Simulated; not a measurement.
# CrN, PBE: a self-consistent calculation at fixed positions

Program: an electronic-structure code (development build), plane waves with its own PAW datasets. The cell matches entry 1008956 of the Crystallography Open Database, at 1.042 times its volume per atom.

## Input

Lengths are in Å, energies in eV and positions fractional. Keys for the starting density, mixing and convergence are left out.

```yaml
crystal:
  lattice:
    - [0.0, 2.102563, 2.102563]
    - [2.102563, 0.0, 2.102563]
    - [2.102563, 2.102563, 0.0]
  atoms:
    - { symbol: Cr, position: [0.0, 0.0, 0.0] }
    - { symbol: "N", position: [0.5, 0.5, 0.5] }
kpoints:
  mp_grid: { grid: [7, 7, 7], shift: [0.0, 0.0, 0.0] }
magnetization:
  spin_polarized: false
scf:
  occupations: { method: fermi_dirac }
  lower_state_search: "off"
hamiltonian:
  pseudopotentials: { kind: paw }
  xc: pbe
basis:
  ecutwfc: 420
```

## Result

- Free energy: -3762.0462 eV per cell, -1881.0231 eV per atom (its zero depends on the PAW datasets)
- Energy extrapolated to zero smearing: -3761.9875 eV per cell
- Valence electrons: 19
- k-points at the start of the run: 20
- Spin: not polarised

Electrons near each atom are the smooth valence density's integral over a sphere (radii in Å: Cr 1.40, N 1.02). The spheres may overlap, only waves up to 11 Å⁻¹ are summed, and the values aren't ionic charges.

| Atom | Electrons |
|---|---|
| Cr 1 | 13.87 |
| N 2 | 4.93 |

Long-wave Fourier components of the smooth valence density, as its integral over the cell times exp(-iG·r), in electrons:

| h k l | d, Å | Re | Im |
|---|---|---|---|
| 0 0 1 | 2.428 | 5.23 | 0.00 |
| 0 1 0 | 2.428 | 5.23 | 0.00 |
| 1 0 0 | 2.428 | 5.23 | 0.00 |
| 1 1 1 | 2.428 | 5.23 | 0.00 |
| 0 1 1 | 2.103 | 9.17 | 0.00 |
| 1 0 1 | 2.103 | 9.17 | 0.00 |
| 1 1 0 | 2.103 | 9.17 | 0.00 |
| 0 1 -1 | 1.487 | 5.40 | 0.00 |
| 1 0 -1 | 1.487 | 5.40 | 0.00 |
| 1 1 2 | 1.487 | 5.40 | 0.00 |
| 1 2 1 | 1.487 | 5.40 | 0.00 |
| 1 -1 0 | 1.487 | 5.40 | 0.00 |
| 2 1 1 | 1.487 | 5.40 | 0.00 |
| 1 1 -1 | 1.268 | 2.66 | 0.00 |

This state isn't known to be the ground state.
